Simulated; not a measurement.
# Ta4B8, PBE: a self-consistent calculation at fixed positions

Program: an electronic-structure code (development build), plane waves with its own PAW datasets. The cell is strained, with displaced atoms. It was generated, and needn't be a real material.

## Input

Lengths are in Å, energies in eV and positions fractional. Keys for the starting density, mixing and convergence are left out.

```yaml
crystal:
  lattice:
    - [3.121056, 0.017161, -3.251658]
    - [-3.09055, 5.396475, 0.000752]
    - [1.56972, 2.712803, 3.246213]
  atoms:
    - { symbol: Ta, position: [0.008351, 0.005114, 0.02773] }
    - { symbol: Ta, position: [0.973166, 0.519496, 0.965] }
    - { symbol: Ta, position: [0.46522, 0.744348, 0.511174] }
    - { symbol: Ta, position: [0.494814, 0.270336, 0.463734] }
    - { symbol: B, position: [0.458091, 0.907463, 0.907162] }
    - { symbol: B, position: [0.441029, 0.383356, 0.920293] }
    - { symbol: B, position: [0.915997, 0.078883, 0.419495] }
    - { symbol: B, position: [0.908486, 0.63177, 0.408539] }
    - { symbol: B, position: [0.067442, 0.374288, 0.580159] }
    - { symbol: B, position: [0.139645, 0.888051, 0.60611] }
    - { symbol: B, position: [0.568987, 0.591077, 0.072803] }
    - { symbol: B, position: [0.574039, 0.091256, 0.102923] }
kpoints:
  mp_grid: { grid: [4, 3, 4], shift: [0.5, 0.5, 0.0] }
magnetization:
  spin_polarized: false
scf:
  occupations: { method: fermi_dirac }
  lower_state_search: "off"
hamiltonian:
  pseudopotentials: { kind: paw }
  xc: pbe
basis:
  ecutwfc: 420
```

## Result

- Free energy: -40980.6003 eV per cell, -3415.0500 eV per atom (its zero depends on the PAW datasets)
- Energy extrapolated to zero smearing: -40980.5347 eV per cell
- Valence electrons: 76
- k-points at the start of the run: 24
- Spin: not polarised

Electrons near each atom are the smooth valence density's integral over a sphere (radii in Å: Ta 1.40, B 1.15). The spheres may overlap, only waves up to 11 Å⁻¹ are summed, and the values aren't ionic charges.

| Atom | Electrons |
|---|---|
| Ta 1 | 11.73 |
| Ta 2 | 11.68 |
| Ta 3 | 11.79 |
| Ta 4 | 11.72 |
| B 5 | 3.62 |
| B 6 | 3.62 |
| B 7 | 3.43 |
| B 8 | 3.40 |
| B 9 | 3.22 |
| B 10 | 3.67 |
| B 11 | 3.67 |
| B 12 | 3.61 |

Long-wave Fourier components of the smooth valence density, as the integral over the cell of the density times exp(-iG·r), in electrons:

| h k l | d, Å | Re | Im |
|---|---|---|---|
| 0 1 0 | 5.609 | -0.79 | 1.23 |
| 1 0 0 | 4.169 | -0.85 | -0.97 |
| 0 0 1 | 4.161 | 0.01 | -0.88 |
| 0 1 1 | 3.911 | -1.70 | -2.92 |
| 1 -1 0 | 3.890 | 0.12 | -3.10 |
| 1 -1 -1 | 3.555 | 2.63 | 1.43 |
| 1 0 -1 | 3.249 | 15.9 | 1.79 |
| 1 1 0 | 2.981 | 2.21 | -0.83 |
| 0 1 -1 | 2.966 | 2.98 | 2.44 |
| 1 -2 -1 | 2.805 | -1.75 | 0.99 |
| 0 2 0 | 2.804 | 2.76 | -0.41 |
| 1 0 1 | 2.714 | 17.5 | 3.58 |
| 0 2 1 | 2.706 | 18.9 | -2.07 |
| 1 -2 0 | 2.690 | 16.9 | 5.61 |

This state isn't known to be the ground state.
